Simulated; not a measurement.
# BeO3H3, r2SCAN: a self-consistent calculation at fixed positions

Program: an electronic-structure code (development build), plane waves with its own PAW datasets. The system is an isolated atom, molecule or cluster in a periodic box.

## Input

Lengths are in Å, energies in eV and positions fractional. Keys for the starting density, mixing and convergence are left out.

```yaml
crystal:
  lattice:
    - [14.79108, 0.0, 0.0]
    - [0.0, 14.79108, 0.0]
    - [0.0, 0.0, 14.79108]
  atoms:
    - { symbol: Be, position: [0.5, 0.5, 0.5] }
    - { symbol: O, position: [0.600042753, 0.5, 0.5] }
    - { symbol: H, position: [0.627762161, 0.5, 0.559495316] }
    - { symbol: O, position: [0.449978624, 0.586639565, 0.5] }
    - { symbol: H, position: [0.436118919, 0.610645277, 0.559495316] }
    - { symbol: O, position: [0.449978624, 0.413360435, 0.5] }
    - { symbol: H, position: [0.436118919, 0.389354723, 0.559495316] }
kpoints:
  mp_grid: { grid: [1, 1, 1], shift: [0.0, 0.0, 0.0] }
magnetization:
  spin_polarized: true
scf:
  occupations: { method: fermi_dirac }
hamiltonian:
  pseudopotentials: { kind: paw }
  xc: r2scan
basis:
  ecutwfc: 500
```

## Result

- Free energy: -1845.9304 eV per cell, -263.7043 eV per atom (its zero depends on the PAW datasets)
- Energy extrapolated to zero smearing: -1845.9242 eV per cell
- Valence electrons: 23
- k-points at the start of the run: 1
- Spin: collinear
- Total spin moment of the cell: about 1.0 μB

Electrons near each atom are the smooth valence density's integral over a sphere (radii in Å: Be 1.31, O 0.95, H 0.66). The spheres may overlap, only waves up to 11 Å⁻¹ are summed, and the values aren't ionic charges. The spin moments are the program's own, from other spheres that don't overlap.

| Atom | Electrons | Spin moment, μB |
|---|---|---|
| Be 1 | 5.56 | -0.01 |
| O 2 | 5.84 | 0.12 |
| H 3 | 1.04 | 0.00 |
| O 4 | 5.84 | 0.12 |
| H 5 | 1.04 | 0.00 |
| O 6 | 5.84 | 0.12 |
| H 7 | 1.04 | 0.00 |

Long-wave Fourier components of the smooth valence density, as its integral over the cell times exp(-iG·r), in electrons:

| h k l | d, Å | Re | Im |
|---|---|---|---|
| 0 0 1 | 14.791 | -22.5 | 0.75 |
| 0 1 0 | 14.791 | -20.4 | 0.00 |
| 1 0 0 | 14.791 | -20.4 | -0.23 |
| 0 1 1 | 10.459 | 20.0 | -0.64 |
| 0 1 -1 | 10.459 | 20.0 | 0.64 |
| 1 0 1 | 10.459 | 20.0 | -0.41 |
| 1 0 -1 | 10.459 | 19.9 | 0.87 |
| 1 1 0 | 10.459 | 18.0 | -0.45 |
| 1 -1 0 | 10.459 | 18.0 | -0.45 |
| 1 1 1 | 8.540 | -17.6 | 0.98 |
| 1 1 -1 | 8.540 | -17.6 | -0.10 |
| 1 -1 1 | 8.540 | -17.6 | 0.98 |
| 1 -1 -1 | 8.540 | -17.6 | -0.10 |
| 0 0 2 | 7.396 | 21.0 | -1.34 |

This state isn't known to be the ground state.
